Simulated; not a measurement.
# Pt4Si4Lu2, PBE: a self-consistent calculation at fixed positions

Program: an electronic-structure code (development build), plane waves with its own PAW datasets. The cell is a crystal's, with a point defect. It was generated, and needn't be a real material.

## Input

Lengths are in Å, energies in eV and positions fractional. Keys for the starting density, mixing and convergence are left out.

```yaml
crystal:
  lattice:
    - [-2.074164, 2.051738, 5.018203]
    - [4.128423, -0.0145, -0.002227]
    - [2.045165, 6.192889, -5.045676]
  atoms:
    - { symbol: Pt, position: [0.052036, 0.387984, 0.31729] }
    - { symbol: Si, position: [0.547127, 0.352908, 0.824932] }
    - { symbol: Si, position: [0.434437, 0.617371, 0.182515] }
    - { symbol: Si, position: [0.940534, 0.639658, 0.680459] }
    - { symbol: Lu, position: [0.999423, 0.011095, 0.993495] }
    - { symbol: Lu, position: [0.485122, 0.993397, 0.492935] }
    - { symbol: Pt, position: [0.107114, 0.243128, 0.624736] }
    - { symbol: Si, position: [0.624808, 0.261976, 0.115944] }
    - { symbol: Pt, position: [0.361301, 0.730526, 0.871721] }
    - { symbol: Pt, position: [0.87725, 0.757055, 0.381877] }
kpoints:
  mp_grid: { grid: [4, 5, 3], shift: [0.0, 0.0, 0.5] }
magnetization:
  spin_polarized: false
scf:
  occupations: { method: fermi_dirac }
  lower_state_search: "off"
hamiltonian:
  pseudopotentials: { kind: paw }
  xc: pbe
basis:
  ecutwfc: 420
```

## Result

- Free energy: -82105.2529 eV per cell, -8210.5253 eV per atom (its zero depends on the PAW datasets)
- Energy extrapolated to zero smearing: -82105.1757 eV per cell
- Valence electrons: 138
- k-points at the start of the run: 31
- Spin: not polarised

Electrons near each atom are the smooth valence density's integral over a sphere (radii in Å: Pt 1.40, Si 1.40, Lu 1.40). The spheres may overlap, only waves up to 11 Å⁻¹ are summed, and the values aren't ionic charges.

| Atom | Electrons |
|---|---|
| Pt 1 | 17.59 |
| Si 2 | 3.91 |
| Si 3 | 3.72 |
| Si 4 | 4.11 |
| Lu 5 | 22.76 |
| Lu 6 | 22.74 |
| Pt 7 | 17.47 |
| Si 8 | 3.74 |
| Pt 9 | 17.41 |
| Pt 10 | 17.52 |

Long-wave Fourier components of the smooth valence density, as its integral over the cell times exp(-iG·r), in electrons:

| h k l | d, Å | Re | Im |
|---|---|---|---|
| 0 0 1 | 7.645 | -15.3 | -2.02 |
| 1 0 0 | 5.182 | 22.9 | -14.7 |
| 1 0 -1 | 5.024 | -6.45 | 9.58 |
| 0 0 2 | 3.823 | 27.2 | 23.0 |
| 1 -1 -1 | 3.820 | 28.1 | 2.55 |
| 0 1 0 | 3.817 | 24.4 | 3.32 |
| 1 0 1 | 3.805 | 24.6 | -16.0 |
| 1 -1 0 | 3.639 | 2.02 | 18.5 |
| 1 0 -2 | 3.622 | -2.88 | 2.38 |
| 0 1 1 | 3.618 | 2.41 | 14.5 |
| 0 1 -1 | 3.243 | 0.46 | 0.64 |
| 1 -1 -2 | 3.231 | 3.88 | 3.89 |
| 1 -1 1 | 2.927 | 14.2 | 4.23 |
| 0 1 2 | 2.907 | 14.3 | 0.13 |

This state isn't known to be the ground state.
